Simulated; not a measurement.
# Ag2Hg2As2S6, r2SCAN: a self-consistent calculation at fixed positions

Program: an electronic-structure code (development build), plane waves with its own PAW datasets. The cell is a known structure type with other elements put in, at an estimated volume, with no exact symmetry. It was generated, and needn't be a real material.

## Input

Lengths are in Å, energies in eV and positions fractional. Keys for the starting density, mixing and convergence are left out.

```yaml
crystal:
  lattice:
    - [-7.96176056, -0.19286024, 0.03414025]
    - [-1.60810846, -5.50229567, 2.81318989]
    - [-1.32662505, 5.52460109, 2.98727052]
  atoms:
    - { symbol: Ag, position: [0.729546, 0.008949, 0.05731] }
    - { symbol: Ag, position: [0.249994, 0.040687, 0.014951] }
    - { symbol: Hg, position: [0.211967, 0.688488, 0.306205] }
    - { symbol: Hg, position: [0.674712, 0.379304, 0.717429] }
    - { symbol: As, position: [0.73324, 0.653042, 0.341998] }
    - { symbol: As, position: [0.197929, 0.368965, 0.686736] }
    - { symbol: S, position: [0.591134, 0.412514, 0.410757] }
    - { symbol: S, position: [0.090807, 0.422242, 0.398691] }
    - { symbol: S, position: [0.007263, 0.189066, 0.754594] }
    - { symbol: S, position: [0.500325, 0.782882, 0.208438] }
    - { symbol: S, position: [0.571935, 0.038199, 0.770943] }
    - { symbol: S, position: [0.0655, 0.767035, 0.007866] }
kpoints:
  mp_grid: { grid: [3, 4, 4], shift: [0.5, 0.5, 0.5] }
magnetization:
  spin_polarized: false
scf:
  occupations: { method: fermi_dirac, width: 0.0823 }
  lower_state_search: "off"
hamiltonian:
  pseudopotentials: { kind: paw }
  xc: r2scan
basis:
  ecutwfc: 500
```

## Result

- Free energy: -58028.3116 eV per cell, -4835.6926 eV per atom (its zero depends on the PAW datasets)
- Energy extrapolated to zero smearing: -58028.3115 eV per cell
- Valence electrons: 144
- k-points at the start of the run: 24
- Spin: not polarised

Electrons near each atom are the smooth valence density's integral over a sphere (radii in Å: Ag 1.40, Hg 1.40, As 1.40, S 1.32). The spheres may overlap, only waves up to 11 Å⁻¹ are summed, and the values aren't ionic charges.

| Atom | Electrons |
|---|---|
| Ag 1 | 18.24 |
| Ag 2 | 18.14 |
| Hg 3 | 18.60 |
| Hg 4 | 18.67 |
| As 5 | 14.00 |
| As 6 | 14.33 |
| S 7 | 5.64 |
| S 8 | 5.55 |
| S 9 | 5.33 |
| S 10 | 5.35 |
| S 11 | 5.33 |
| S 12 | 5.53 |

Long-wave Fourier components of the smooth valence density, as the integral over the cell of the density times exp(-iG·r), in electrons:

| h k l | d, Å | Re | Im |
|---|---|---|---|
| 1 0 0 | 7.080 | -3.17 | -1.01 |
| 0 1 -1 | 5.506 | 1.05 | 4.59 |
| 1 1 0 | 5.322 | 2.17 | -0.04 |
| 1 0 1 | 5.248 | -5.91 | -3.55 |
| 0 0 1 | 5.191 | 9.36 | -6.14 |
| 0 1 0 | 5.055 | -2.58 | -0.86 |
| 1 1 -1 | 4.476 | -6.33 | 2.39 |
| 1 -1 1 | 4.228 | 3.23 | 4.52 |
| 2 1 0 | 3.743 | -9.31 | 12.3 |
| 2 0 1 | 3.642 | -2.78 | 18.6 |
| 1 0 -1 | 3.585 | 4.15 | -0.47 |
| 2 0 0 | 3.540 | -53.9 | -41.6 |
| 1 -1 0 | 3.474 | -5.69 | -3.23 |
| 1 1 1 | 3.246 | 2.16 | 1.76 |

This state isn't known to be the ground state.
